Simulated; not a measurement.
# Re2B4, PBE: a self-consistent calculation at fixed positions

Program: an electronic-structure code (development build), plane waves with its own PAW datasets. The cell matches entry 2310090 of the Crystallography Open Database, at 1.043 times its volume per atom.

## Input

Lengths are in Å, energies in eV and positions fractional. Keys for the starting density, mixing and convergence are left out.

```yaml
crystal:
  lattice:
    - [1.470283, 2.546601, 0.0]
    - [-1.470283, 2.546601, 0.0]
    - [0.0, 0.0, 7.582604]
  atoms:
    - { symbol: Re, position: [0.3333, 0.3334, 0.25] }
    - { symbol: Re, position: [0.6666, 0.6667, 0.75] }
    - { symbol: B, position: [0.3333, 0.3334, 0.548] }
    - { symbol: B, position: [0.6666, 0.6667, 0.048] }
    - { symbol: B, position: [0.3333, 0.3334, 0.952] }
    - { symbol: B, position: [0.6667, 0.6667, 0.452] }
kpoints:
  mp_grid: { grid: [7, 7, 3], shift: [0.0, 0.0, 0.5] }
magnetization:
  spin_polarized: false
scf:
  occupations: { method: cold, width: 0.1314 }
  lower_state_search: "off"
hamiltonian:
  pseudopotentials: { kind: paw }
  xc: pbe
basis:
  ecutwfc: 420
```

## Result

- Free energy: -22362.3515 eV per cell, -3727.0586 eV per atom (its zero depends on the PAW datasets)
- Energy extrapolated to zero smearing: -22362.3547 eV per cell
- Valence electrons: 42
- k-points at the start of the run: 74
- Spin: not polarised

Electrons near each atom are the smooth valence density's integral over a sphere (radii in Å: Re 1.40, B 1.15). The spheres may overlap, only waves up to 11 Å⁻¹ are summed, and the values aren't ionic charges.

| Atom | Electrons |
|---|---|
| Re 1 | 14.04 |
| Re 2 | 14.04 |
| B 3 | 3.33 |
| B 4 | 3.33 |
| B 5 | 3.33 |
| B 6 | 3.33 |

Long-wave Fourier components of the smooth valence density, as its integral over the cell times exp(-iG·r), in electrons:

| h k l | d, Å | Re | Im |
|---|---|---|---|
| 0 0 2 | 3.791 | -14.1 | 0.00 |
| 0 1 0 | 2.547 | -8.79 | 0.00 |
| 1 0 0 | 2.547 | -8.79 | 0.00 |
| 1 1 0 | 2.547 | -8.78 | 0.00 |
| 0 1 1 | 2.414 | -9.83 | 0.00 |
| 0 1 -1 | 2.414 | 9.83 | 0.00 |
| 1 0 1 | 2.414 | -9.83 | 0.00 |
| 1 0 -1 | 2.414 | 9.83 | 0.00 |
| 1 1 1 | 2.414 | 9.83 | 0.00 |
| 1 1 -1 | 2.414 | -9.83 | 0.00 |
| 0 1 2 | 2.114 | 3.95 | 0.00 |
| 0 1 -2 | 2.114 | 3.95 | 0.00 |
| 1 0 2 | 2.114 | 3.95 | 0.00 |
| 1 0 -2 | 2.114 | 3.95 | 0.00 |

This state isn't known to be the ground state.
